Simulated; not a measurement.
# Fe2P2, PBE +U: a self-consistent calculation at fixed positions

Program: an electronic-structure code (development build), plane waves with its own PAW datasets. The cell is a known structure type with other elements put in, at an estimated volume. It was generated, and needn't be a real material.

## Input

Lengths are in Å, energies in eV and positions fractional. Keys for the starting density, mixing and convergence are left out.

```yaml
crystal:
  lattice:
    - [2.73201628, 2.73201628, 0.0]
    - [-2.73201628, 2.73201628, 0.0]
    - [0.0, 0.0, 5.46403256]
  atoms:
    - { symbol: Fe, position: [0.0, 0.0, 0.0], spin: 5.0 }
    - { symbol: Fe, position: [0.5, 0.5, 0.5], spin: 5.0 }
    - { symbol: P, position: [0.5, 0.0, 0.25] }
    - { symbol: P, position: [0.0, 0.5, 0.75] }
kpoints:
  mp_grid: { grid: [5, 5, 4], shift: [0.5, 0.5, 0.0] }
magnetization:
  spin_polarized: true
scf:
  occupations: { method: gaussian, width: 0.0168 }
hamiltonian:
  pseudopotentials: { kind: paw }
  xc: pbe
  hubbard:
    projectors: all-electron-ortho-atomic
    sites: [{ species: Fe, l: d, u_eff: 4.15 }]
basis:
  ecutwfc: 420
```

## Result

- Free energy: -10466.9691 eV per cell, -2616.7423 eV per atom (its zero depends on the PAW datasets)
- Energy extrapolated to zero smearing: -10466.9684 eV per cell
- Valence electrons: 42
- k-points at the start of the run: 51 (the crystal's symmetry wasn't imposed)
- Spin: collinear
- Total spin moment of the cell: about 6.0 μB

Electrons near each atom are the smooth valence density's integral over a sphere (radii in Å: Fe 1.40, P 1.39). The spheres may overlap, only waves up to 11 Å⁻¹ are summed, and the values aren't ionic charges. The spin moments are the program's own, from other spheres that don't overlap.

| Atom | Electrons | Spin moment, μB |
|---|---|---|
| Fe 1 | 15.44 | 3.13 |
| Fe 2 | 15.44 | 3.13 |
| P 3 | 4.61 | -0.27 |
| P 4 | 4.61 | -0.27 |

Long-wave Fourier components of the smooth valence density, as the integral over the cell of the density times exp(-iG·r), in electrons:

| h k l | d, Å | Re | Im |
|---|---|---|---|
| 0 1 1 | 3.155 | 23.2 | -3.99 |
| 0 1 -1 | 3.155 | 23.2 | 3.99 |
| 1 0 1 | 3.155 | 23.2 | 3.99 |
| 1 0 -1 | 3.155 | 23.2 | -3.99 |
| 0 0 2 | 2.732 | 18.6 | 0.00 |
| 1 1 0 | 2.732 | 18.7 | 0.00 |
| 1 -1 0 | 2.732 | 18.7 | 0.00 |
| 1 1 1 | 2.444 | 0.14 | 0.00 |
| 1 1 -1 | 2.444 | 0.14 | 0.00 |
| 1 -1 1 | 2.444 | -0.14 | 0.00 |
| 1 -1 -1 | 2.444 | -0.14 | 0.00 |
| 0 2 0 | 1.932 | 16.8 | 0.00 |
| 1 1 2 | 1.932 | 16.6 | 0.00 |
| 1 1 -2 | 1.932 | 16.6 | 0.00 |

This state isn't known to be the ground state.
